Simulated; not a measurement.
# YbPd2Si2, PBE +U: a self-consistent calculation at fixed positions

Program: an electronic-structure code (development build), plane waves with its own PAW datasets. The cell matches entry 1538947 of the Crystallography Open Database, at 1.031 times its volume per atom.

## Input

Lengths are in Å, energies in eV and positions fractional. Keys for the starting density, mixing and convergence are left out.

```yaml
crystal:
  lattice:
    - [-2.07019912, 2.07019912, 4.99060446]
    - [2.07019912, -2.07019912, 4.99060446]
    - [2.07019912, 2.07019912, -4.99060446]
  atoms:
    - { symbol: Yb, position: [0.0, 0.0, 0.0] }
    - { symbol: Pd, position: [0.75, 0.25, 0.5] }
    - { symbol: Pd, position: [0.25, 0.75, 0.5] }
    - { symbol: Si, position: [0.375, 0.375, 0.0] }
    - { symbol: Si, position: [0.625, 0.625, 0.0] }
kpoints:
  mp_grid: { grid: [5, 5, 6], shift: [0.0, 0.0, 0.0] }
magnetization:
  spin_polarized: true
scf:
  occupations: { method: gaussian, width: 0.1995 }
hamiltonian:
  pseudopotentials: { kind: paw }
  xc: pbe
  hubbard:
    projectors: all-electron-ortho-atomic
    sites: [{ species: Yb, l: f, u_eff: 5.41 }]
basis:
  ecutwfc: 420
```

## Result

- Free energy: -29015.8896 eV per cell, -5803.1779 eV per atom (its zero depends on the PAW datasets)
- Energy extrapolated to zero smearing: -29015.8601 eV per cell
- Valence electrons: 68
- k-points at the start of the run: 48
- Spin: collinear, with every site's spin moment under 0.01 μB

Electrons near each atom are the smooth valence density's integral over a sphere (radii in Å: Yb 1.40, Pd 1.40, Si 1.40). The spheres may overlap, only waves up to 11 Å⁻¹ are summed, and the values aren't ionic charges.

| Atom | Electrons |
|---|---|
| Yb 1 | 22.10 |
| Pd 2 | 17.62 |
| Pd 3 | 17.62 |
| Si 4 | 3.70 |
| Si 5 | 3.70 |

Eigenvalues of the Hubbard occupation matrices (spin up; spin down):

- Yb 1 4f: 0.99 0.99 0.99 0.99 0.99 0.99 1.00; 0.99 0.99 0.99 0.99 0.99 0.99 1.00

Long-wave Fourier components of the smooth valence density, as its integral over the cell times exp(-iG·r), in electrons:

| h k l | d, Å | Re | Im |
|---|---|---|---|
| 1 1 -1 | 4.991 | -9.93 | 0.00 |
| 1 0 -1 | 3.824 | 16.1 | 0.00 |
| 0 1 0 | 3.824 | 16.1 | 0.00 |
| 0 1 -1 | 3.824 | 16.1 | 0.00 |
| 1 0 0 | 3.824 | 16.1 | 0.00 |
| 0 0 1 | 2.928 | -4.58 | 0.00 |
| 1 -1 0 | 2.928 | -4.59 | 0.00 |
| 1 2 -2 | 2.594 | 15.9 | 0.00 |
| 1 2 -1 | 2.594 | 15.9 | 0.00 |
| 2 1 -2 | 2.594 | 15.9 | 0.00 |
| 2 1 -1 | 2.594 | 15.9 | 0.00 |
| 0 2 -1 | 2.525 | 34.6 | 0.00 |
| 1 1 -2 | 2.525 | 34.6 | 0.00 |
| 2 0 -1 | 2.525 | 34.6 | 0.00 |

This state isn't known to be the ground state.
